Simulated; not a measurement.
# Li2Br4Rb2, r2SCAN: a self-consistent calculation at fixed positions

Program: an electronic-structure code (development build), plane waves with its own PAW datasets. The cell is strained, with displaced atoms. It was generated, and needn't be a real material.

## Input

Lengths are in Å, energies in eV and positions fractional. Keys for the starting density, mixing and convergence are left out.

```yaml
crystal:
  lattice:
    - [-0.050213, 4.262418, -0.007721]
    - [7.339452, -2.218196, -0.042475]
    - [0.046912, 0.013542, -7.374287]
  atoms:
    - { symbol: Li, position: [0.092936, 0.216506, 0.253077] }
    - { symbol: Li, position: [0.881719, 0.788944, 0.757605] }
    - { symbol: Br, position: [0.998105, 0.984002, 0.015146] }
    - { symbol: Br, position: [0.014206, 0.012118, 0.486118] }
    - { symbol: Br, position: [0.279682, 0.596073, 0.741395] }
    - { symbol: Br, position: [0.692153, 0.398622, 0.253897] }
    - { symbol: Rb, position: [0.613585, 0.233823, 0.755901] }
    - { symbol: Rb, position: [0.380283, 0.759438, 0.235931] }
kpoints:
  mp_grid: { grid: [5, 3, 3], shift: [0.5, 0.5, 0.0] }
magnetization:
  spin_polarized: false
scf:
  occupations: { method: fermi_dirac }
  lower_state_search: "off"
hamiltonian:
  pseudopotentials: { kind: paw }
  xc: r2scan
basis:
  ecutwfc: 500
```

## Result

- Free energy: -18152.2847 eV per cell, -2269.0356 eV per atom (its zero depends on the PAW datasets)
- Energy extrapolated to zero smearing: -18152.2847 eV per cell
- Valence electrons: 52
- k-points at the start of the run: 23
- Spin: not polarised

Electrons near each atom are the smooth valence density's integral over a sphere (radii in Å: Li 1.40, Br 1.40, Rb 1.40). The spheres may overlap, only waves up to 11 Å⁻¹ are summed, and the values aren't ionic charges.

| Atom | Electrons |
|---|---|
| Li 1 | 2.97 |
| Li 2 | 2.77 |
| Br 3 | 6.22 |
| Br 4 | 6.20 |
| Br 5 | 6.14 |
| Br 6 | 6.14 |
| Rb 7 | 7.47 |
| Rb 8 | 7.49 |

Long-wave Fourier components of the smooth valence density, as its integral over the cell times exp(-iG·r), in electrons:

| h k l | d, Å | Re | Im |
|---|---|---|---|
| 0 0 1 | 7.374 | 0.51 | -1.13 |
| 0 1 0 | 7.312 | 4.61 | -0.01 |
| 0 1 1 | 5.226 | 2.80 | 0.65 |
| 0 1 -1 | 5.159 | -2.00 | 2.06 |
| 1 -1 0 | 4.118 | 0.88 | -0.34 |
| 1 0 0 | 4.066 | 1.33 | -0.46 |
| 0 0 2 | 3.687 | -14.4 | -0.53 |
| 0 2 0 | 3.656 | -3.43 | -0.06 |
| 1 -1 1 | 3.595 | 1.84 | -1.31 |
| 1 -1 -1 | 3.595 | -2.49 | 0.70 |
| 1 0 1 | 3.571 | -2.21 | 0.04 |
| 1 0 -1 | 3.549 | 1.52 | 0.78 |
| 0 1 2 | 3.309 | 12.2 | 0.43 |
| 0 2 1 | 3.292 | 5.55 | 1.11 |

This state isn't known to be the ground state.
